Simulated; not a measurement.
# O6CeCs2Re, r2SCAN: a self-consistent calculation at fixed positions

Program: an electronic-structure code (development build), plane waves with its own PAW datasets. The cell is a known structure type with other elements put in, at an estimated volume. It was generated, and needn't be a real material.

## Input

Lengths are in Å, energies in eV and positions fractional. Keys for the starting density, mixing and convergence are left out.

```yaml
crystal:
  lattice:
    - [0.0, 4.437232, 4.437232]
    - [4.437232, 0.0, 4.437232]
    - [4.437232, 4.437232, 0.0]
  atoms:
    - { symbol: O, position: [0.75, 0.25, 0.25] }
    - { symbol: O, position: [0.25, 0.75, 0.25] }
    - { symbol: O, position: [0.25, 0.75, 0.75] }
    - { symbol: O, position: [0.75, 0.25, 0.75] }
    - { symbol: O, position: [0.25, 0.25, 0.75] }
    - { symbol: O, position: [0.75, 0.75, 0.25] }
    - { symbol: Ce, position: [0.5, 0.5, 0.5] }
    - { symbol: Cs, position: [0.25, 0.25, 0.25] }
    - { symbol: Cs, position: [0.75, 0.75, 0.75] }
    - { symbol: Re, position: [0.0, 0.0, 0.0] }
kpoints:
  mp_grid: { grid: [4, 4, 4], shift: [0.0, 0.0, 0.0] }
magnetization:
  spin_polarized: false
scf:
  occupations: { method: fermi_dirac }
  lower_state_search: standard
hamiltonian:
  pseudopotentials: { kind: paw }
  xc: r2scan
basis:
  ecutwfc: 500
```

## Result

- Free energy: -32256.8560 eV per cell, -3225.6856 eV per atom (its zero depends on the PAW datasets)
- Energy extrapolated to zero smearing: -32256.7654 eV per cell
- Valence electrons: 81
- k-points at the start of the run: 8
- Spin: not polarised

Electrons near each atom are the smooth valence density's integral over a sphere (radii in Å: O 0.95, Ce 1.40, Cs 1.40, Re 1.40). The spheres may overlap, only waves up to 11 Å⁻¹ are summed, and the values aren't ionic charges.

| Atom | Electrons |
|---|---|
| O 1 | 5.57 |
| O 2 | 5.57 |
| O 3 | 5.57 |
| O 4 | 5.57 |
| O 5 | 5.57 |
| O 6 | 5.57 |
| Ce 7 | 9.53 |
| Cs 8 | 6.73 |
| Cs 9 | 6.73 |
| Re 10 | 12.91 |

Long-wave Fourier components of the smooth valence density, as its integral over the cell times exp(-iG·r), in electrons:

| h k l | d, Å | Re | Im |
|---|---|---|---|
| 0 0 1 | 5.124 | 3.40 | 0.00 |
| 0 1 0 | 5.124 | 3.40 | 0.00 |
| 1 0 0 | 5.124 | 3.40 | 0.00 |
| 1 1 1 | 5.124 | 3.40 | 0.00 |
| 0 1 1 | 4.437 | 18.1 | 0.00 |
| 1 0 1 | 4.437 | 18.1 | 0.00 |
| 1 1 0 | 4.437 | 18.1 | 0.00 |
| 0 1 -1 | 3.138 | 10.4 | 0.00 |
| 1 0 -1 | 3.138 | 10.4 | 0.00 |
| 1 1 2 | 3.138 | 10.4 | 0.00 |
| 1 2 1 | 3.138 | 10.4 | 0.00 |
| 1 -1 0 | 3.138 | 10.4 | 0.00 |
| 2 1 1 | 3.138 | 10.4 | 0.00 |
| 0 1 2 | 2.676 | 3.35 | 0.00 |

This state isn't known to be the ground state.
